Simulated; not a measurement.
# Pb2Ni3S2Bi4P4, a composed functional: a self-consistent calculation at fixed positions

Program: an electronic-structure code (development build), plane waves with its own PAW datasets. The cell is a stack of two films. It was generated, and needn't be a real material.

## Input

Lengths are in Å, energies in eV and positions fractional. Keys for the starting density, mixing and convergence are left out.

```yaml
crystal:
  lattice:
    - [4.978081, -0.032355, -0.134455]
    - [-2.517058, 4.422586, 0.110445]
    - [-0.462701, 0.171733, 17.347319]
  atoms:
    - { symbol: Pb, position: [0.899368, 0.905362, 0.138609] }
    - { symbol: Pb, position: [0.229342, 0.556741, 0.297296] }
    - { symbol: Ni, position: [0.379308, 0.435454, 0.136971] }
    - { symbol: Ni, position: [0.235082, 0.095105, 0.298025] }
    - { symbol: Ni, position: [0.385517, 0.882653, 0.136143] }
    - { symbol: S, position: [0.624131, 0.270864, 0.226528] }
    - { symbol: S, position: [0.081522, 0.481599, 0.035181] }
    - { symbol: Bi, position: [0.516946, 0.957008, 0.417803] }
    - { symbol: Bi, position: [0.196759, 0.296926, 0.584619] }
    - { symbol: Bi, position: [0.893031, 0.610841, 0.73992] }
    - { symbol: Bi, position: [0.531952, 0.931274, 0.898906] }
    - { symbol: P, position: [0.197891, 0.263425, 0.4643] }
    - { symbol: P, position: [0.874871, 0.616168, 0.623003] }
    - { symbol: P, position: [0.519837, 0.922983, 0.786426] }
    - { symbol: P, position: [0.181726, 0.250912, 0.943098] }
kpoints:
  mp_grid: { grid: [4, 4, 1], shift: [0.0, 0.0, 0.5] }
magnetization:
  spin_polarized: false
scf:
  occupations: { method: fermi_dirac }
  lower_state_search: "off"
hamiltonian:
  pseudopotentials: { kind: paw }
  xc: { exchange: { pbe: 0.37, slater: 0.63 }, correlation: vwn5 }
basis:
  ecutwfc: 420
```

## Result

- Free energy: -94617.7737 eV per cell, -6307.8516 eV per atom (its zero depends on the PAW datasets)
- Energy extrapolated to zero smearing: -94617.6298 eV per cell
- Valence electrons: 174
- k-points at the start of the run: 10
- Spin: not polarised

Electrons near each atom are the smooth valence density's integral over a sphere (radii in Å: Pb 1.40, Ni 1.38, S 1.32, Bi 1.40, P 1.39). The spheres may overlap, only waves up to 11 Å⁻¹ are summed, and the values aren't ionic charges.

| Atom | Electrons |
|---|---|
| Pb 1 | 12.22 |
| Pb 2 | 12.19 |
| Ni 3 | 17.90 |
| Ni 4 | 17.86 |
| Ni 5 | 17.79 |
| S 6 | 5.45 |
| S 7 | 5.29 |
| Bi 8 | 12.82 |
| Bi 9 | 13.11 |
| Bi 10 | 13.23 |
| Bi 11 | 13.33 |
| P 12 | 4.85 |
| P 13 | 5.05 |
| P 14 | 5.31 |
| P 15 | 4.25 |

Long-wave Fourier components of the smooth valence density, as its integral over the cell times exp(-iG·r), in electrons:

| h k l | d, Å | Re | Im |
|---|---|---|---|
| 0 0 1 | 17.326 | 12.3 | -42.4 |
| 0 0 2 | 8.663 | -24.7 | -20.3 |
| 0 0 3 | 5.775 | -16.8 | -4.45 |
| 0 1 0 | 4.405 | 13.4 | 1.60 |
| 1 -1 0 | 4.353 | -0.61 | 9.31 |
| 0 0 4 | 4.332 | -32.1 | -0.62 |
| 1 0 0 | 4.308 | -19.5 | -42.9 |
| 0 1 1 | 4.289 | -3.82 | 1.40 |
| 1 -1 -1 | 4.279 | -10.2 | 15.4 |
| 0 1 -1 | 4.250 | 9.92 | 29.3 |
| 1 0 -1 | 4.218 | 24.4 | -14.6 |
| 1 -1 1 | 4.167 | -1.12 | -2.83 |
| 1 0 1 | 4.145 | -49.1 | 22.0 |
| 1 -1 -2 | 3.981 | 0.54 | 47.5 |

This state isn't known to be the ground state.
